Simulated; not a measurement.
# CoS4Mo2, PBEsol: a self-consistent calculation at fixed positions

Program: an electronic-structure code (development build), plane waves with its own PAW datasets. The cell is strained, with displaced atoms. It was generated, and needn't be a real material.

## Input

Lengths are in Å, energies in eV and positions fractional. Keys for the starting density, mixing and convergence are left out.

```yaml
crystal:
  lattice:
    - [0.003977, 3.269801, -0.005854]
    - [3.665722, -1.639638, 5.174145]
    - [2.871397, 0.012681, -5.200839]
  atoms:
    - { symbol: Co, position: [0.017204, 0.011844, 0.02531] }
    - { symbol: S, position: [0.422929, 0.733487, 0.040251] }
    - { symbol: S, position: [0.726163, 0.31583, 0.982753] }
    - { symbol: S, position: [0.185734, 0.240085, 0.454109] }
    - { symbol: S, position: [0.896128, 0.728167, 0.518644] }
    - { symbol: Mo, position: [0.207695, 0.49313, 0.270576] }
    - { symbol: Mo, position: [0.725455, 0.474392, 0.693678] }
kpoints:
  mp_grid: { grid: [6, 3, 4], shift: [0.5, 0.0, 0.0] }
magnetization:
  spin_polarized: false
scf:
  occupations: { method: methfessel_paxton, width: 0.2294 }
  lower_state_search: "off"
hamiltonian:
  pseudopotentials: { kind: paw }
  xc: pbesol
basis:
  ecutwfc: 420
```

## Result

- Free energy: -18428.6111 eV per cell, -2632.6587 eV per atom (its zero depends on the PAW datasets)
- Energy extrapolated to zero smearing: -18428.6119 eV per cell
- Valence electrons: 69
- k-points at the start of the run: 36
- Spin: not polarised

Electrons near each atom are the smooth valence density's integral over a sphere (radii in Å: Co 1.39, S 1.32, Mo 1.40). The spheres may overlap, only waves up to 11 Å⁻¹ are summed, and the values aren't ionic charges.

| Atom | Electrons |
|---|---|
| Co 1 | 16.56 |
| S 2 | 5.47 |
| S 3 | 5.92 |
| S 4 | 5.91 |
| S 5 | 5.83 |
| Mo 6 | 13.60 |
| Mo 7 | 13.29 |

Long-wave Fourier components of the smooth valence density, as its integral over the cell times exp(-iG·r), in electrons:

| h k l | d, Å | Re | Im |
|---|---|---|---|
| 0 1 0 | 5.710 | -10.4 | -3.17 |
| 0 0 1 | 5.351 | 9.67 | -4.48 |
| 0 1 -1 | 5.188 | 17.5 | 1.60 |
| 0 1 1 | 3.261 | 16.2 | -2.06 |
| 0 2 -1 | 3.151 | 12.0 | 1.59 |
| 1 0 0 | 3.144 | 14.1 | -0.57 |
| 1 -1 0 | 3.143 | 11.6 | -1.00 |
| 0 1 -2 | 2.968 | 20.8 | 1.53 |
| 1 -1 1 | 2.869 | 21.3 | 2.63 |
| 1 0 -1 | 2.859 | 22.4 | 3.61 |
| 0 2 0 | 2.855 | 17.9 | 1.49 |
| 0 0 2 | 2.675 | 7.17 | -6.39 |
| 0 2 -2 | 2.594 | -6.57 | 2.59 |
| 1 0 1 | 2.583 | -6.10 | -5.36 |

This state isn't known to be the ground state.
